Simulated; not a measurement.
# Ca3Pr3Ru3, PBE: a self-consistent calculation at fixed positions

Program: an electronic-structure code (development build), plane waves with its own PAW datasets. The cell is a known structure type with other elements put in, then strained and with its atoms displaced. It was generated, and needn't be a real material.

## Input

Lengths are in Å, energies in eV and positions fractional. Keys for the starting density, mixing and convergence are left out.

```yaml
crystal:
  lattice:
    - [2.533674, 4.307246, -0.033022]
    - [-2.514766, 4.29633, 0.004479]
    - [-0.083546, -0.036713, 10.972912]
  atoms:
    - { symbol: Ca, position: [0.036027, 0.998237, 0.333097] }
    - { symbol: Ca, position: [0.028786, 0.961746, 0.670116] }
    - { symbol: Ca, position: [0.991141, 0.00835, 0.003893] }
    - { symbol: Pr, position: [0.682842, 0.668246, 0.214367] }
    - { symbol: Pr, position: [0.670651, 0.678571, 0.795609] }
    - { symbol: Pr, position: [0.330997, 0.321512, 0.492933] }
    - { symbol: Ru, position: [0.334547, 0.324761, 0.144581] }
    - { symbol: Ru, position: [0.297806, 0.369761, 0.870113] }
    - { symbol: Ru, position: [0.667064, 0.666893, 0.479023] }
kpoints:
  mp_grid: { grid: [4, 4, 2], shift: [0.0, 0.5, 0.5] }
magnetization:
  spin_polarized: false
scf:
  occupations: { method: fermi_dirac }
  lower_state_search: "off"
hamiltonian:
  pseudopotentials: { kind: paw }
  xc: pbe
basis:
  ecutwfc: 420
```

## Result

- Free energy: -43888.0363 eV per cell, -4876.4485 eV per atom (its zero depends on the PAW datasets)
- Energy extrapolated to zero smearing: -43887.3455 eV per cell
- Valence electrons: 117
- k-points at the start of the run: 16
- Spin: not polarised

Electrons near each atom are the smooth valence density's integral over a sphere (radii in Å: Ca 1.40, Pr 1.40, Ru 1.40). The spheres may overlap, only waves up to 11 Å⁻¹ are summed, and the values aren't ionic charges.

| Atom | Electrons |
|---|---|
| Ca 1 | 8.58 |
| Ca 2 | 8.53 |
| Ca 3 | 8.46 |
| Pr 4 | 10.54 |
| Pr 5 | 10.50 |
| Pr 6 | 10.52 |
| Ru 7 | 14.89 |
| Ru 8 | 14.89 |
| Ru 9 | 15.05 |

Long-wave Fourier components of the smooth valence density, as its integral over the cell times exp(-iG·r), in electrons:

| h k l | d, Å | Re | Im |
|---|---|---|---|
| 0 0 1 | 10.972 | -1.03 | -3.83 |
| 0 0 2 | 5.486 | 1.35 | 5.74 |
| 1 0 0 | 4.362 | -6.49 | -6.83 |
| 0 1 0 | 4.346 | -10.5 | -0.76 |
| 1 1 0 | 4.302 | -12.4 | 2.87 |
| 1 0 -1 | 4.076 | 0.73 | -15.2 |
| 0 1 1 | 4.054 | -3.72 | -14.2 |
| 1 0 1 | 4.031 | 3.56 | -9.84 |
| 0 1 -1 | 4.027 | 1.32 | -13.0 |
| 1 1 -1 | 4.014 | 2.80 | 12.7 |
| 1 1 1 | 3.996 | -2.05 | 16.6 |
| 0 0 3 | 3.657 | -26.9 | -2.64 |
| 1 0 -2 | 3.442 | -0.92 | -2.14 |
| 0 1 2 | 3.422 | -4.14 | -9.83 |

This state isn't known to be the ground state.
